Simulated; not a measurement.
# Sb2PdAuEu2, PBE +U with spin-orbit coupling: a self-consistent calculation at fixed positions

Program: an electronic-structure code (development build), plane waves with its own PAW datasets. The cell is a crystal's, with a point defect. It was generated, and needn't be a real material.

## Input

Lengths are in Å, energies in eV and positions fractional. Keys for the starting density, mixing and convergence are left out.

```yaml
crystal:
  lattice:
    - [2.338081, 4.10795, 0.081394]
    - [-2.304147, 4.088358, -0.009482]
    - [0.16517, 0.075461, 8.597454]
  atoms:
    - { symbol: Sb, position: [0.359823, 0.293953, 0.256768] }
    - { symbol: Sb, position: [0.632531, 0.697886, 0.738843] }
    - { symbol: Pd, position: [0.293858, 0.342851, 0.744789], spin: 1, spin_axis: [0.01921, 0.00878, 0.99978] }
    - { symbol: Au, position: [0.685297, 0.677319, 0.265335] }
    - { symbol: Eu, position: [0.02966, 0.98696, 0.991001], spin: -7, spin_axis: [0.01921, 0.00878, 0.99978] }
    - { symbol: Eu, position: [0.968461, 0.999728, 0.511831], spin: 7, spin_axis: [0.01921, 0.00878, 0.99978] }
kpoints:
  mp_grid: { grid: [5, 5, 2], shift: [0.0, 0.0, 0.5] }
magnetization:
  noncollinear: true
  spin_orbit: true
scf:
  occupations: { method: fermi_dirac }
hamiltonian:
  pseudopotentials: { kind: paw_fr }
  xc: pbe
  hubbard:
    projectors: all-electron-ortho-atomic
    sites:
      - { species: Eu, l: f, u_eff: 7.18 }
      - { species: Pd, l: d, u_eff: 1.91 }
basis:
  ecutwfc: 420
```

## Result

- Free energy: -50690.8150 eV per cell, -8448.4692 eV per atom (its zero depends on the PAW datasets)
- Energy extrapolated to zero smearing: -50690.7694 eV per cell
- Valence electrons: 101
- k-points at the start of the run: 50
- Spin: spinor wavefunctions
- Total spin moment of the cell: about (0.0, 0.0, 0.0) μB

Electrons near each atom are the smooth valence density's integral over a sphere (radii in Å: Sb 1.40, Pd 1.40, Au 1.40, Eu 1.40). The spheres may overlap, only waves up to 11 Å⁻¹ are summed, and the values aren't ionic charges. The spin moments are the program's own, under a smooth weight round each atom that overlaps its neighbours', so an atom can show some of a neighbour's spin and they needn't add up to the total.

| Atom | Electrons | Spin moment (x, y, z), μB |
|---|---|---|
| Sb 1 | 13.27 | 0.00, 0.00, 0.00 |
| Sb 2 | 13.24 | 0.00, 0.00, 0.00 |
| Pd 3 | 17.35 | 0.00, 0.00, 0.00 |
| Au 4 | 17.93 | 0.00, 0.00, 0.00 |
| Eu 5 | 14.80 | -0.12, -0.06, -6.52 |
| Eu 6 | 14.84 | 0.12, 0.06, 6.51 |

Eigenvalues of the Hubbard occupation matrices (spin and orbital together):

- Pd 3 4d: 0.92 0.92 0.93 0.93 0.96 0.96 0.96 0.96 0.97 0.97
- Eu 5 4f: 0.00 0.00 0.00 0.00 0.00 0.00 0.00 0.99 0.99 0.99 1.00 1.00 1.00 1.00
- Eu 6 4f: 0.00 0.00 0.00 0.00 0.00 0.00 0.00 0.99 0.99 0.99 0.99 0.99 1.00 1.00

Long-wave Fourier components of the smooth valence density, as its integral over the cell times exp(-iG·r), in electrons:

| h k l | d, Å | Re | Im |
|---|---|---|---|
| 0 0 1 | 8.592 | -3.84 | 1.33 |
| 0 0 2 | 4.296 | -26.6 | 0.83 |
| 1 1 0 | 4.098 | -6.35 | 0.29 |
| 1 0 0 | 4.051 | -0.23 | -0.55 |
| 0 1 0 | 4.024 | 3.45 | 2.00 |
| 1 0 1 | 3.725 | 11.2 | -2.54 |
| 1 1 1 | 3.724 | -1.09 | -0.09 |
| 0 1 -1 | 3.680 | -2.46 | 0.24 |
| 1 1 -1 | 3.674 | 4.91 | -4.92 |
| 0 1 1 | 3.610 | 4.71 | -0.59 |
| 1 0 -1 | 3.606 | -8.26 | -8.07 |
| 1 0 2 | 3.012 | 37.6 | 0.44 |
| 1 1 2 | 2.991 | 44.4 | 0.12 |
| 0 1 -2 | 2.974 | 36.7 | 1.14 |

This state isn't known to be the ground state.
